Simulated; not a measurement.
# RuNaN2, ωPBEh: a self-consistent calculation at fixed positions

Program: an electronic-structure code (development build), plane waves with its own PAW datasets. The cell is a known structure type with other elements put in, at an estimated volume. It was generated, and needn't be a real material.

## Input

Lengths are in Å, energies in eV and positions fractional. Keys for the starting density, mixing and convergence are left out.

```yaml
crystal:
  lattice:
    - [1.546275, 2.678225, 0.0]
    - [-1.546275, 2.678225, 0.0]
    - [0.0, -1.78548, 5.632683]
  atoms:
    - { symbol: Ru, position: [0.5, 0.5, 0.5], spin: 2.0 }
    - { symbol: Na, position: [0.0, 0.0, 0.0], spin: 0.0 }
    - { symbol: "N", position: [0.235, 0.235, 0.705], spin: 0.0 }
    - { symbol: "N", position: [0.765, 0.765, 0.295], spin: 0.0 }
kpoints:
  mp_grid: { grid: [7, 7, 3], shift: [0, 0, 0] }
magnetization:
  spin_polarized: true
scf:
  occupations: { method: fermi_dirac }
hamiltonian:
  pseudopotentials: { kind: paw }
  xc: wpbeh
basis:
  ecutwfc: 420
```

## Result

- Free energy: -8131.7299 eV per cell, -2032.9325 eV per atom (its zero depends on the PAW datasets)
- Energy extrapolated to zero smearing: -8131.7236 eV per cell
- Valence electrons: 35
- k-points at the start of the run: 44
- Spin: collinear
- Total spin moment of the cell: about -3.0 μB

Electrons near each atom are the smooth valence density's integral over a sphere (radii in Å: Ru 1.40, Na 1.40, N 1.02). The spheres may overlap, only waves up to 11 Å⁻¹ are summed, and the values aren't ionic charges. The spin moments are the program's own, from other spheres that don't overlap.

| Atom | Electrons | Spin moment, μB |
|---|---|---|
| Ru 1 | 15.20 | -1.65 |
| Na 2 | 8.50 | -0.01 |
| N 3 | 4.81 | -0.42 |
| N 4 | 4.81 | -0.42 |

Long-wave Fourier components of the smooth valence density, as its integral over the cell times exp(-iG·r), in electrons:

| h k l | d, Å | Re | Im |
|---|---|---|---|
| 0 0 1 | 5.633 | -7.95 | 0.00 |
| 0 0 2 | 2.816 | 9.88 | 0.00 |
| 0 1 0 | 2.645 | -1.46 | 0.00 |
| 1 1 -1 | 2.645 | -1.46 | 0.00 |
| 1 0 0 | 2.645 | -1.46 | 0.00 |
| 0 1 -1 | 2.553 | 8.49 | 0.00 |
| 1 1 0 | 2.553 | 8.49 | 0.00 |
| 1 0 -1 | 2.553 | 8.49 | 0.00 |
| 0 1 1 | 2.262 | 17.3 | 0.00 |
| 1 0 1 | 2.262 | 17.3 | 0.00 |
| 1 1 -2 | 2.262 | 17.3 | 0.00 |
| 0 1 -2 | 2.099 | 1.28 | 0.00 |
| 1 0 -2 | 2.099 | 1.28 | 0.00 |
| 1 1 1 | 2.099 | 1.28 | 0.00 |

This state isn't known to be the ground state.
